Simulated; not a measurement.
# CrF6Mg, r2SCAN +U: a self-consistent calculation at fixed positions

Program: an electronic-structure code (development build), plane waves with its own PAW datasets. The cell matches entry 1525281 of the Crystallography Open Database, at 1.018 times its volume per atom.

## Input

Lengths are in Å, energies in eV and positions fractional. Keys for the starting density, mixing and convergence are left out.

```yaml
crystal:
  lattice:
    - [2.56100401, 1.47860127, 4.40768358]
    - [-2.56100401, 1.47860127, 4.40768358]
    - [0.0, -2.95719249, 4.40768358]
  atoms:
    - { symbol: Cr, position: [0.0, 0.0, 0.0] }
    - { symbol: F, position: [0.245, 0.655, 0.86] }
    - { symbol: F, position: [0.86, 0.245, 0.655] }
    - { symbol: F, position: [0.655, 0.86, 0.245] }
    - { symbol: F, position: [0.755, 0.345, 0.14] }
    - { symbol: F, position: [0.14, 0.755, 0.345] }
    - { symbol: F, position: [0.345, 0.14, 0.755] }
    - { symbol: Mg, position: [0.5, 0.5, 0.5] }
kpoints:
  mp_grid: { grid: [4, 4, 4], shift: [0.5, 0.5, 0.5] }
magnetization:
  spin_polarized: true
scf:
  occupations: { method: fermi_dirac, width: 0.0144 }
hamiltonian:
  pseudopotentials: { kind: paw }
  xc: r2scan
  hubbard:
    projectors: all-electron-ortho-atomic
    sites: [{ species: Cr, l: d, u_eff: 5.69 }]
basis:
  ecutwfc: 500
```

## Result

- Free energy: -10171.3300 eV per cell, -1271.4162 eV per atom (its zero depends on the PAW datasets)
- Energy extrapolated to zero smearing: -10171.3300 eV per cell
- Valence electrons: 66
- k-points at the start of the run: 12
- Spin: collinear
- Total spin moment of the cell: about 2.0 μB

Electrons near each atom are the smooth valence density's integral over a sphere (radii in Å: Cr 1.40, F 0.96, Mg 1.40). The spheres may overlap, only waves up to 11 Å⁻¹ are summed, and the values aren't ionic charges. The spin moments are the program's own, from other spheres that don't overlap.

| Atom | Electrons | Spin moment, μB |
|---|---|---|
| Cr 1 | 14.51 | 1.79 |
| F 2 | 6.77 | -0.03 |
| F 3 | 6.77 | -0.03 |
| F 4 | 6.77 | -0.03 |
| F 5 | 6.77 | -0.03 |
| F 6 | 6.77 | -0.03 |
| F 7 | 6.77 | -0.03 |
| Mg 8 | 9.90 | 0.00 |

Eigenvalues of the Hubbard occupation matrices (spin up; spin down):

- Cr 1 3d: 0.27 0.34 0.34 0.97 0.97; 0.10 0.10 0.13 0.26 0.26

Long-wave Fourier components of the smooth valence density, as its integral over the cell times exp(-iG·r), in electrons:

| h k l | d, Å | Re | Im |
|---|---|---|---|
| 1 1 1 | 4.408 | 5.20 | 0.00 |
| 0 0 1 | 4.205 | 4.03 | 0.00 |
| 1 0 0 | 4.205 | 4.03 | 0.00 |
| 0 1 0 | 4.205 | 4.03 | 0.00 |
| 1 0 1 | 3.684 | 24.8 | 0.00 |
| 0 1 1 | 3.684 | 24.8 | 0.00 |
| 1 1 0 | 3.684 | 24.8 | 0.00 |
| 1 1 2 | 2.651 | 8.94 | 0.00 |
| 1 2 1 | 2.651 | 8.94 | 0.00 |
| 2 1 1 | 2.651 | 8.94 | 0.00 |
| 0 1 -1 | 2.561 | 1.52 | 0.00 |
| 1 0 -1 | 2.561 | 1.52 | 0.00 |
| 1 -1 0 | 2.561 | 1.52 | 0.00 |
| 1 2 2 | 2.272 | 0.86 | 0.00 |

This state isn't known to be the ground state.
